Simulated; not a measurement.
# Co4Br3Cl, PBE: a self-consistent calculation at fixed positions

Program: an electronic-structure code (development build), plane waves with its own PAW datasets. The cell is a known structure type with other elements put in, then strained and with its atoms displaced. It was generated, and needn't be a real material.

## Input

Lengths are in Å, energies in eV and positions fractional. Keys for the starting density, mixing and convergence are left out.

```yaml
crystal:
  lattice:
    - [5.680408, 0.026439, 0.02118]
    - [0.026439, 5.905444, -0.060067]
    - [0.02118, -0.060067, 5.788981]
  atoms:
    - { symbol: Co, position: [0.014806, 0.013252, 0.004566] }
    - { symbol: Co, position: [0.508124, 0.506685, 0.965725] }
    - { symbol: Co, position: [0.492816, 0.028075, 0.482099] }
    - { symbol: Co, position: [0.979749, 0.488422, 0.501451] }
    - { symbol: Br, position: [0.924023, 0.496679, 0.047737] }
    - { symbol: Br, position: [0.037534, 0.981826, 0.512339] }
    - { symbol: Br, position: [0.494406, 0.066017, 0.018875] }
    - { symbol: Cl, position: [0.48835, 0.467661, 0.50179] }
kpoints:
  mp_grid: { grid: [3, 3, 3], shift: [0.5, 0.0, 0.0] }
magnetization:
  spin_polarized: false
scf:
  occupations: { method: fermi_dirac }
  lower_state_search: "off"
hamiltonian:
  pseudopotentials: { kind: paw }
  xc: pbe
basis:
  ecutwfc: 420
```

## Result

- Free energy: -29925.4480 eV per cell, -3740.6810 eV per atom (its zero depends on the PAW datasets)
- Energy extrapolated to zero smearing: -29924.9318 eV per cell
- Valence electrons: 96
- k-points at the start of the run: 14
- Spin: not polarised

Electrons near each atom are the smooth valence density's integral over a sphere (radii in Å: Co 1.39, Br 1.40, Cl 1.28). The spheres may overlap, only waves up to 11 Å⁻¹ are summed, and the values aren't ionic charges.

| Atom | Electrons |
|---|---|
| Co 1 | 15.88 |
| Co 2 | 16.04 |
| Co 3 | 15.94 |
| Co 4 | 15.88 |
| Br 5 | 6.03 |
| Br 6 | 5.99 |
| Br 7 | 6.02 |
| Cl 8 | 6.11 |

Long-wave Fourier components of the smooth valence density, as its integral over the cell times exp(-iG·r), in electrons:

| h k l | d, Å | Re | Im |
|---|---|---|---|
| 0 1 0 | 5.904 | -0.94 | -7.41 |
| 0 0 1 | 5.788 | -0.86 | -0.55 |
| 1 0 0 | 5.680 | -1.24 | 1.24 |
| 0 1 -1 | 4.176 | 1.51 | 5.61 |
| 1 1 0 | 4.112 | 1.27 | -4.49 |
| 0 1 1 | 4.091 | 0.14 | -2.47 |
| 1 -1 0 | 4.075 | 1.49 | -10.1 |
| 1 0 1 | 4.069 | 0.66 | -0.70 |
| 1 0 -1 | 4.039 | -0.02 | 3.41 |
| 1 1 -1 | 3.367 | 38.6 | -9.06 |
| 1 -1 1 | 3.363 | 38.3 | 7.51 |
| 1 1 1 | 3.338 | 38.8 | 1.76 |
| 1 -1 -1 | 3.301 | 39.8 | -3.18 |
| 0 2 0 | 2.952 | 59.0 | -5.56 |

This state isn't known to be the ground state.
